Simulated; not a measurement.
# Os4P8, a composed functional: a self-consistent calculation at fixed positions

Program: an electronic-structure code (development build), plane waves with its own PAW datasets. The cell is a slab in vacuum. It was generated, and needn't be a real material.

## Input

Lengths are in Å, energies in eV and positions fractional. Keys for the starting density, mixing and convergence are left out.

```yaml
crystal:
  lattice:
    - [7.950966, 0.0, 0.0]
    - [0.004957, -2.887501, 0.0]
    - [0.0, 0.0, 23.91760812]
  atoms:
    - { symbol: Os, position: [0.948686, 0.009916, 0.35538671] }
    - { symbol: Os, position: [0.540919, 0.044394, 0.52196152] }
    - { symbol: Os, position: [0.457438, 0.510821, 0.35638051] }
    - { symbol: Os, position: [0.037107, 0.502863, 0.51658758] }
    - { symbol: P, position: [0.218849, 0.014954, 0.38316403] }
    - { symbol: P, position: [0.821757, 0.030829, 0.56039908] }
    - { symbol: P, position: [0.24498, 0.993366, 0.48050778] }
    - { symbol: P, position: [0.853764, 0.024628, 0.64461329] }
    - { symbol: P, position: [0.875322, 0.573608, 0.43213651] }
    - { symbol: P, position: [0.466228, 0.508724, 0.58695515] }
    - { symbol: P, position: [0.580524, 0.550734, 0.44673648] }
    - { symbol: P, position: [0.172278, 0.538373, 0.6044909] }
kpoints:
  mp_grid: { grid: [3, 6, 1], shift: [0.5, 0.0, 0.0] }
magnetization:
  spin_polarized: false
scf:
  occupations: { method: fermi_dirac }
  lower_state_search: "off"
hamiltonian:
  pseudopotentials: { kind: paw }
  xc: { exchange: { slater: 0.64, b88: 0.36 }, correlation: lyp }
efield:
  axis: 3
  dipole_correction: true
basis:
  ecutwfc: 420
```

## Result

- Free energy: -50457.1175 eV per cell, -4204.7598 eV per atom (its zero depends on the PAW datasets)
- Energy extrapolated to zero smearing: -50456.9903 eV per cell
- Valence electrons: 104
- k-points at the start of the run: 10
- Spin: not polarised

Electrons near each atom are the smooth valence density's integral over a sphere (radii in Å: Os 1.40, P 1.39). The spheres may overlap, only waves up to 11 Å⁻¹ are summed, and the values aren't ionic charges.

| Atom | Electrons |
|---|---|
| Os 1 | 14.86 |
| Os 2 | 15.55 |
| Os 3 | 14.68 |
| Os 4 | 15.26 |
| P 5 | 4.90 |
| P 6 | 5.08 |
| P 7 | 4.87 |
| P 8 | 4.37 |
| P 9 | 4.84 |
| P 10 | 5.07 |
| P 11 | 4.99 |
| P 12 | 4.38 |

Long-wave Fourier components of the smooth valence density, as the integral over the cell of the density times exp(-iG·r), in electrons:

| h k l | d, Å | Re | Im |
|---|---|---|---|
| 0 0 1 | 23.918 | -84.3 | -17.4 |
| 0 0 2 | 11.959 | 39.8 | 18.3 |
| 0 0 3 | 7.973 | -1.59 | -0.60 |
| 1 0 0 | 7.951 | 2.42 | 0.26 |
| 1 0 1 | 7.545 | -3.49 | 0.84 |
| 1 0 -1 | 7.545 | 0.97 | -0.83 |
| 1 0 2 | 6.621 | 1.45 | -0.84 |
| 1 0 -2 | 6.621 | -3.64 | 0.17 |
| 0 0 4 | 5.979 | -8.84 | -22.2 |
| 1 0 3 | 5.630 | 1.56 | -0.90 |
| 1 0 -3 | 5.630 | 3.31 | 0.99 |
| 0 0 5 | 4.784 | -5.75 | 33.5 |
| 1 0 4 | 4.779 | -2.57 | 2.96 |
| 1 0 -4 | 4.779 | -0.49 | -1.68 |

This state isn't known to be the ground state.
